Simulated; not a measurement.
# Rb2Na2S2, PBE: a self-consistent calculation at fixed positions

Program: an electronic-structure code (development build), plane waves with its own PAW datasets. The cell is strained, with displaced atoms. It was generated, and needn't be a real material.

## Input

Lengths are in Å, energies in eV and positions fractional. Keys for the starting density, mixing and convergence are left out.

```yaml
crystal:
  lattice:
    - [4.752661, -0.005621, 0.009592]
    - [-0.005621, 4.735968, -0.003257]
    - [0.01544, -0.005243, 7.632328]
  atoms:
    - { symbol: Rb, position: [0.014316, 0.517478, 0.648839] }
    - { symbol: Rb, position: [0.533535, 0.026241, 0.348472] }
    - { symbol: Na, position: [0.014437, 0.009089, 0.997611] }
    - { symbol: Na, position: [0.528769, 0.502044, 0.00057] }
    - { symbol: S, position: [0.010284, 0.544586, 0.19355] }
    - { symbol: S, position: [0.489408, 0.941988, 0.809115] }
kpoints:
  mp_grid: { grid: [4, 4, 3], shift: [0.0, 0.5, 0.5] }
magnetization:
  spin_polarized: false
scf:
  occupations: { method: fermi_dirac, width: 0.1272 }
  lower_state_search: "off"
hamiltonian:
  pseudopotentials: { kind: paw }
  xc: pbe
basis:
  ecutwfc: 420
```

## Result

- Free energy: -11317.8243 eV per cell, -1886.3040 eV per atom (its zero depends on the PAW datasets)
- Energy extrapolated to zero smearing: -11317.8243 eV per cell
- Valence electrons: 48
- k-points at the start of the run: 24
- Spin: not polarised

Electrons near each atom are the smooth valence density's integral over a sphere (radii in Å: Rb 1.40, Na 1.40, S 1.32). The spheres may overlap, only waves up to 11 Å⁻¹ are summed, and the values aren't ionic charges.

| Atom | Electrons |
|---|---|
| Rb 1 | 7.46 |
| Rb 2 | 7.46 |
| Na 3 | 8.37 |
| Na 4 | 8.39 |
| S 5 | 5.27 |
| S 6 | 5.28 |

Long-wave Fourier components of the smooth valence density, as the integral over the cell of the density times exp(-iG·r), in electrons:

| h k l | d, Å | Re | Im |
|---|---|---|---|
| 0 0 1 | 7.632 | 11.7 | -0.02 |
| 1 0 0 | 4.753 | 0.20 | 0.82 |
| 0 1 0 | 4.736 | -0.19 | 2.28 |
| 1 0 1 | 4.042 | 1.28 | 1.57 |
| 1 0 -1 | 4.027 | -1.50 | -1.41 |
| 0 1 -1 | 4.027 | 1.65 | 2.41 |
| 0 1 1 | 4.022 | -1.42 | -0.86 |
| 0 0 2 | 3.816 | 5.33 | 0.21 |
| 1 -1 0 | 3.359 | -2.00 | -1.01 |
| 1 1 0 | 3.351 | -1.39 | 0.05 |
| 1 -1 1 | 3.079 | 15.5 | -1.14 |
| 1 1 1 | 3.070 | 18.9 | -3.76 |
| 1 -1 -1 | 3.070 | 17.6 | -1.51 |
| 1 1 -1 | 3.066 | 13.7 | -3.84 |

This state isn't known to be the ground state.
